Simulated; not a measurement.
# K2Zn2Sb2As, a composed functional: a self-consistent calculation at fixed positions

Program: an electronic-structure code (development build), plane waves with its own PAW datasets. The cell is a crystal's, with a point defect. It was generated, and needn't be a real material.

## Input

Lengths are in Å, energies in eV and positions fractional. Keys for the starting density, mixing and convergence are left out.

```yaml
crystal:
  lattice:
    - [4.721678, -0.054055, -0.056892]
    - [-2.407652, 4.155903, 0.029426]
    - [-0.131579, 0.002618, 11.016263]
  atoms:
    - { symbol: K, position: [0.922117, 0.98924, 0.014904] }
    - { symbol: K, position: [0.976928, 0.017243, 0.467207] }
    - { symbol: Zn, position: [0.297382, 0.633086, 0.741243] }
    - { symbol: Zn, position: [0.662472, 0.353619, 0.275965] }
    - { symbol: Sb, position: [0.33574, 0.657811, 0.255509] }
    - { symbol: Sb, position: [0.629777, 0.367004, 0.733519] }
    - { symbol: As, position: [0.122979, 0.034029, 0.252715] }
kpoints:
  mp_grid: { grid: [5, 4, 2], shift: [0.5, 0.5, 0.5] }
magnetization:
  spin_polarized: false
scf:
  occupations: { method: fermi_dirac }
  lower_state_search: "off"
hamiltonian:
  pseudopotentials: { kind: paw }
  xc:
    exchange: { pbe: { weight: 1.0, kappa: 0.901, mu: 0.1481 } }
    correlation: lda
basis:
  ecutwfc: 420
```

## Result

- Free energy: -27537.7269 eV per cell, -3933.9610 eV per atom (its zero depends on the PAW datasets)
- Energy extrapolated to zero smearing: -27537.6699 eV per cell
- Valence electrons: 87
- k-points at the start of the run: 20
- Spin: not polarised

Electrons near each atom are the smooth valence density's integral over a sphere (radii in Å: K 1.40, Zn 1.40, Sb 1.40, As 1.40). The spheres may overlap, only waves up to 11 Å⁻¹ are summed, and the values aren't ionic charges.

| Atom | Electrons |
|---|---|
| K 1 | 7.87 |
| K 2 | 7.98 |
| Zn 3 | 11.14 |
| Zn 4 | 11.51 |
| Sb 5 | 13.36 |
| Sb 6 | 13.16 |
| As 7 | 14.55 |

Long-wave Fourier components of the smooth valence density, as its integral over the cell times exp(-iG·r), in electrons:

| h k l | d, Å | Re | Im |
|---|---|---|---|
| 0 0 1 | 11.014 | -4.64 | -16.9 |
| 0 0 2 | 5.507 | -45.0 | 2.51 |
| 1 -1 0 | 4.138 | 7.93 | -4.07 |
| 0 1 0 | 4.128 | -1.57 | -2.33 |
| 1 0 0 | 4.058 | -0.81 | -6.85 |
| 1 -1 -1 | 3.901 | 2.85 | 12.2 |
| 0 1 1 | 3.866 | 1.96 | -12.8 |
| 0 1 -1 | 3.865 | 2.37 | 17.7 |
| 1 -1 1 | 3.847 | -1.56 | -6.45 |
| 1 0 -1 | 3.833 | 8.78 | 10.6 |
| 1 0 1 | 3.783 | -6.28 | -8.93 |
| 0 0 3 | 3.671 | 11.5 | 5.77 |
| 1 -1 -2 | 3.342 | 12.3 | 9.43 |
| 0 1 2 | 3.303 | 23.7 | 2.58 |

This state isn't known to be the ground state.
